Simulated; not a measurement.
# PrKTe2, PBE +U: a self-consistent calculation at fixed positions

Program: an electronic-structure code (development build), plane waves with its own PAW datasets. The cell is strained, with displaced atoms. It was generated, and needn't be a real material.

## Input

Lengths are in Å, energies in eV and positions fractional. Keys for the starting density, mixing and convergence are left out.

```yaml
crystal:
  lattice:
    - [4.626326, -0.003867, 0.006333]
    - [-2.316511, 3.999019, -0.009429]
    - [0.013435, -2.677513, 8.228033]
  atoms:
    - { symbol: Pr, position: [0.011148, 0.017143, 0.994018] }
    - { symbol: K, position: [0.456881, 0.995075, 0.496371] }
    - { symbol: Te, position: [0.257648, 0.539529, 0.807655] }
    - { symbol: Te, position: [0.759214, 0.486623, 0.217684] }
kpoints:
  mp_grid: { grid: [5, 5, 3], shift: [0.0, 0.0, 0.0] }
magnetization:
  spin_polarized: true
scf:
  occupations: { method: fermi_dirac }
hamiltonian:
  pseudopotentials: { kind: paw }
  xc: pbe
  hubbard:
    projectors: all-electron-ortho-atomic
    sites: [{ species: Pr, l: f, u: 4.44, j: 0.66 }]
basis:
  ecutwfc: 420
```

## Result

- Free energy: -22437.5984 eV per cell, -5609.3996 eV per atom (its zero depends on the PAW datasets)
- Energy extrapolated to zero smearing: -22437.5977 eV per cell
- Valence electrons: 54
- k-points at the start of the run: 38
- Spin: collinear
- Total spin moment of the cell: about 2.0 μB

Electrons near each atom are the smooth valence density's integral over a sphere (radii in Å: Pr 1.40, K 1.40, Te 1.40). The spheres may overlap, only waves up to 11 Å⁻¹ are summed, and the values aren't ionic charges. The spin moments are the program's own, from other spheres that don't overlap.

| Atom | Electrons | Spin moment, μB |
|---|---|---|
| Pr 1 | 10.34 | 2.02 |
| K 2 | 7.82 | 0.00 |
| Te 3 | 14.26 | -0.03 |
| Te 4 | 14.20 | -0.03 |

Eigenvalues of the Hubbard occupation matrices (spin up; spin down):

- Pr 1 4f: 0.01 0.01 0.01 0.03 0.05 1.00 1.00; 0.00 0.00 0.01 0.01 0.01 0.01 0.02

Long-wave Fourier components of the smooth valence density, as its integral over the cell times exp(-iG·r), in electrons:

| h k l | d, Å | Re | Im |
|---|---|---|---|
| 0 0 1 | 8.224 | 11.5 | -0.46 |
| 0 0 2 | 4.112 | -5.67 | 4.07 |
| 1 -1 0 | 3.953 | -2.39 | -1.30 |
| 1 0 0 | 3.950 | 1.73 | -2.20 |
| 0 1 -1 | 3.948 | -1.38 | -1.15 |
| 1 -1 1 | 3.815 | -9.34 | 3.27 |
| 1 0 -1 | 3.805 | -8.57 | 0.11 |
| 0 1 0 | 3.799 | -8.93 | 1.22 |
| 0 1 -2 | 3.359 | 30.9 | 0.23 |
| 1 0 1 | 3.358 | 31.5 | -1.25 |
| 1 -1 -1 | 3.354 | 30.3 | 3.22 |
| 1 -1 2 | 3.116 | -6.58 | 0.17 |
| 1 0 -2 | 3.107 | -9.72 | -3.13 |
| 0 1 1 | 3.101 | -7.68 | 0.66 |

This state isn't known to be the ground state. An open f shell has many self-consistent states, and a run often ends in a higher one.
